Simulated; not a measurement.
# AgF3Cs, r2SCAN: a self-consistent calculation at fixed positions

Program: an electronic-structure code (development build), plane waves with its own PAW datasets. The cell is a known structure type with other elements put in, at an estimated volume. It was generated, and needn't be a real material.

## Input

Lengths are in Å, energies in eV and positions fractional. Keys for the starting density, mixing and convergence are left out.

```yaml
crystal:
  lattice:
    - [4.648255, 0.0, 0.0]
    - [0.0, 4.648255, 0.0]
    - [0.0, 0.0, 4.648255]
  atoms:
    - { symbol: Ag, position: [0.0, 0.0, 0.0] }
    - { symbol: F, position: [0.5, 0.0, 0.0] }
    - { symbol: F, position: [0.0, 0.5, 0.0] }
    - { symbol: F, position: [0.0, 0.0, 0.5] }
    - { symbol: Cs, position: [0.5, 0.5, 0.5] }
kpoints:
  mp_grid: { grid: [4, 4, 4], shift: [0.5, 0.5, 0.5] }
magnetization:
  spin_polarized: false
scf:
  occupations: { method: fermi_dirac }
  lower_state_search: "off"
hamiltonian:
  pseudopotentials: { kind: paw }
  xc: r2scan
basis:
  ecutwfc: 500
```

## Result

- Free energy: -15720.5121 eV per cell, -3144.1024 eV per atom (its zero depends on the PAW datasets)
- Energy extrapolated to zero smearing: -15720.4793 eV per cell
- Valence electrons: 49
- k-points at the start of the run: 4
- Spin: not polarised

Electrons near each atom are the smooth valence density's integral over a sphere (radii in Å: Ag 1.40, F 0.96, Cs 1.40). The spheres may overlap, only waves up to 11 Å⁻¹ are summed, and the values aren't ionic charges.

| Atom | Electrons |
|---|---|
| Ag 1 | 17.64 |
| F 2 | 6.64 |
| F 3 | 6.64 |
| F 4 | 6.64 |
| Cs 5 | 6.67 |

Long-wave Fourier components of the smooth valence density, as the integral over the cell of the density times exp(-iG·r), in electrons:

| h k l | d, Å | Re | Im |
|---|---|---|---|
| 0 0 1 | 4.648 | 16.5 | 0.00 |
| 0 1 0 | 4.648 | 16.5 | 0.00 |
| 1 0 0 | 4.648 | 16.5 | 0.00 |
| 0 1 1 | 3.287 | 11.0 | 0.00 |
| 0 1 -1 | 3.287 | 11.0 | 0.00 |
| 1 0 1 | 3.287 | 11.0 | 0.00 |
| 1 0 -1 | 3.287 | 11.0 | 0.00 |
| 1 1 0 | 3.287 | 11.0 | 0.00 |
| 1 -1 0 | 3.287 | 11.0 | 0.00 |
| 1 1 1 | 2.684 | -6.20 | 0.00 |
| 1 1 -1 | 2.684 | -6.20 | 0.00 |
| 1 -1 1 | 2.684 | -6.20 | 0.00 |
| 1 -1 -1 | 2.684 | -6.20 | 0.00 |
| 0 0 2 | 2.324 | 25.3 | 0.00 |

This state isn't known to be the ground state.
